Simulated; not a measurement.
# C2H6, r2SCAN: a self-consistent calculation at fixed positions

Program: an electronic-structure code (development build), plane waves with its own PAW datasets. The system is an isolated atom, molecule or cluster in a periodic box.

## Input

Lengths are in Å, energies in eV and positions fractional. Keys for the starting density, mixing and convergence are left out.

```yaml
crystal:
  lattice:
    - [13.302331, 0.0, 0.0]
    - [0.0, 13.644942, 0.0]
    - [0.0, 0.0, 13.683296]
  atoms:
    - { symbol: C, position: [0.542143236, 0.466798319, 0.44709661] }
    - { symbol: C, position: [0.485635784, 0.517734419, 0.543710755] }
    - { symbol: H, position: [0.573886168, 0.402272512, 0.467508269] }
    - { symbol: H, position: [0.48413722, 0.453175951, 0.401144957] }
    - { symbol: H, position: [0.587366666, 0.51764856, 0.429393413] }
    - { symbol: H, position: [0.412633334, 0.479849015, 0.545488245] }
    - { symbol: H, position: [0.522295206, 0.493643115, 0.598855043] }
    - { symbol: H, position: [0.479426247, 0.597727488, 0.533278411] }
kpoints:
  mp_grid: { grid: [1, 1, 1], shift: [0.0, 0.0, 0.0] }
magnetization:
  spin_polarized: false
scf:
  occupations: { method: gaussian, width: 0.1664 }
  lower_state_search: "off"
hamiltonian:
  pseudopotentials: { kind: paw }
  xc: r2scan
basis:
  ecutwfc: 500
```

## Result

- Free energy: -599.1940 eV per cell, -74.8993 eV per atom (its zero depends on the PAW datasets)
- Energy extrapolated to zero smearing: -599.1940 eV per cell
- Valence electrons: 14
- k-points at the start of the run: 1
- Spin: not polarised

Electrons near each atom are the smooth valence density's integral over a sphere (radii in Å: C 1.06, H 0.66). The spheres may overlap, only waves up to 11 Å⁻¹ are summed, and the values aren't ionic charges.

| Atom | Electrons |
|---|---|
| C 1 | 4.81 |
| C 2 | 4.61 |
| H 3 | 0.98 |
| H 4 | 0.99 |
| H 5 | 1.08 |
| H 6 | 0.87 |
| H 7 | 1.07 |
| H 8 | 0.86 |

Long-wave Fourier components of the smooth valence density, as its integral over the cell times exp(-iG·r), in electrons:

| h k l | d, Å | Re | Im |
|---|---|---|---|
| 0 0 1 | 13.683 | -12.8 | -0.35 |
| 0 1 0 | 13.645 | -13.2 | -0.71 |
| 1 0 0 | 13.302 | -13.1 | 1.02 |
| 0 1 1 | 9.662 | 11.3 | 0.92 |
| 0 1 -1 | 9.662 | 12.7 | 0.31 |
| 1 0 1 | 9.538 | 12.7 | -0.64 |
| 1 0 -1 | 9.538 | 11.2 | -1.18 |
| 1 1 0 | 9.525 | 12.8 | -0.32 |
| 1 -1 0 | 9.525 | 11.9 | -1.53 |
| 1 1 1 | 7.817 | -11.7 | 0.00 |
| 1 1 -1 | 7.817 | -11.6 | 0.60 |
| 1 -1 1 | 7.817 | -12.2 | 1.19 |
| 1 -1 -1 | 7.817 | -9.44 | 1.50 |
| 0 0 2 | 6.842 | 9.54 | 0.55 |

This state isn't known to be the ground state.
